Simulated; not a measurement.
# Rh4As4, PBE: a self-consistent calculation at fixed positions

Program: an electronic-structure code (development build), plane waves with its own PAW datasets. The cell matches entry 9017395 of the Crystallography Open Database, at 0.997 times its volume per atom.

## Input

Lengths are in Å, energies in eV and positions fractional. Keys for the starting density, mixing and convergence are left out.

```yaml
crystal:
  lattice:
    - [5.615143, 0.0, 0.0]
    - [0.0, 3.576906, 0.0]
    - [0.0, 0.0, 5.994814]
  atoms:
    - { symbol: Rh, position: [0.05, 0.25, 0.21], spin: 1, spin_axis: [0.80568, 0.59178, -0.02602] }
    - { symbol: Rh, position: [0.45, 0.75, 0.71], spin: 1, spin_axis: [-0.45716, 0.81332, -0.35989] }
    - { symbol: Rh, position: [0.55, 0.25, 0.29], spin: 1, spin_axis: [-0.51479, 0.76721, 0.38259] }
    - { symbol: Rh, position: [0.95, 0.75, 0.79], spin: 1, spin_axis: [0.02688, -0.90853, -0.41696] }
    - { symbol: As, position: [0.21, 0.25, 0.58] }
    - { symbol: As, position: [0.29, 0.75, 0.08] }
    - { symbol: As, position: [0.71, 0.25, 0.92] }
    - { symbol: As, position: [0.79, 0.75, 0.42] }
kpoints:
  mp_grid: { grid: [3, 5, 3], shift: [0.5, 0.0, 0.0] }
magnetization:
  noncollinear: true
  spin_orbit: false
scf:
  occupations: { method: fermi_dirac }
hamiltonian:
  pseudopotentials: { kind: paw }
  xc: pbe
basis:
  ecutwfc: 420
```

## Result

- Free energy: -45038.7026 eV per cell, -5629.8378 eV per atom (its zero depends on the PAW datasets)
- Energy extrapolated to zero smearing: -45038.6216 eV per cell
- Valence electrons: 128
- k-points at the start of the run: 27
- Spin: spinor wavefunctions, with every site's spin moment under 0.01 μB

Electrons near each atom are the smooth valence density's integral over a sphere (radii in Å: Rh 1.40, As 1.40). The spheres may overlap, only waves up to 11 Å⁻¹ are summed, and the values aren't ionic charges.

| Atom | Electrons |
|---|---|
| Rh 1 | 16.64 |
| Rh 2 | 16.64 |
| Rh 3 | 16.64 |
| Rh 4 | 16.64 |
| As 5 | 14.51 |
| As 6 | 14.51 |
| As 7 | 14.51 |
| As 8 | 14.51 |

Long-wave Fourier components of the smooth valence density, as its integral over the cell times exp(-iG·r), in electrons:

| h k l | d, Å | Re | Im |
|---|---|---|---|
| 1 0 1 | 4.098 | 2.08 | 0.00 |
| 1 0 -1 | 4.098 | 2.08 | 0.00 |
| 0 1 1 | 3.072 | -22.7 | 0.00 |
| 0 1 -1 | 3.072 | 22.7 | 0.00 |
| 0 0 2 | 2.997 | -16.1 | 0.00 |
| 2 0 0 | 2.808 | -0.84 | 0.00 |
| 1 1 1 | 2.695 | 28.5 | 0.00 |
| 1 1 -1 | 2.695 | 28.5 | 0.00 |
| 1 -1 1 | 2.695 | -28.5 | 0.00 |
| 1 -1 -1 | 2.695 | -28.5 | 0.00 |
| 1 0 2 | 2.644 | -35.7 | 0.00 |
| 1 0 -2 | 2.644 | 35.7 | 0.00 |
| 2 0 1 | 2.542 | -12.8 | 0.00 |
| 2 0 -1 | 2.542 | 12.8 | 0.00 |

This state isn't known to be the ground state.
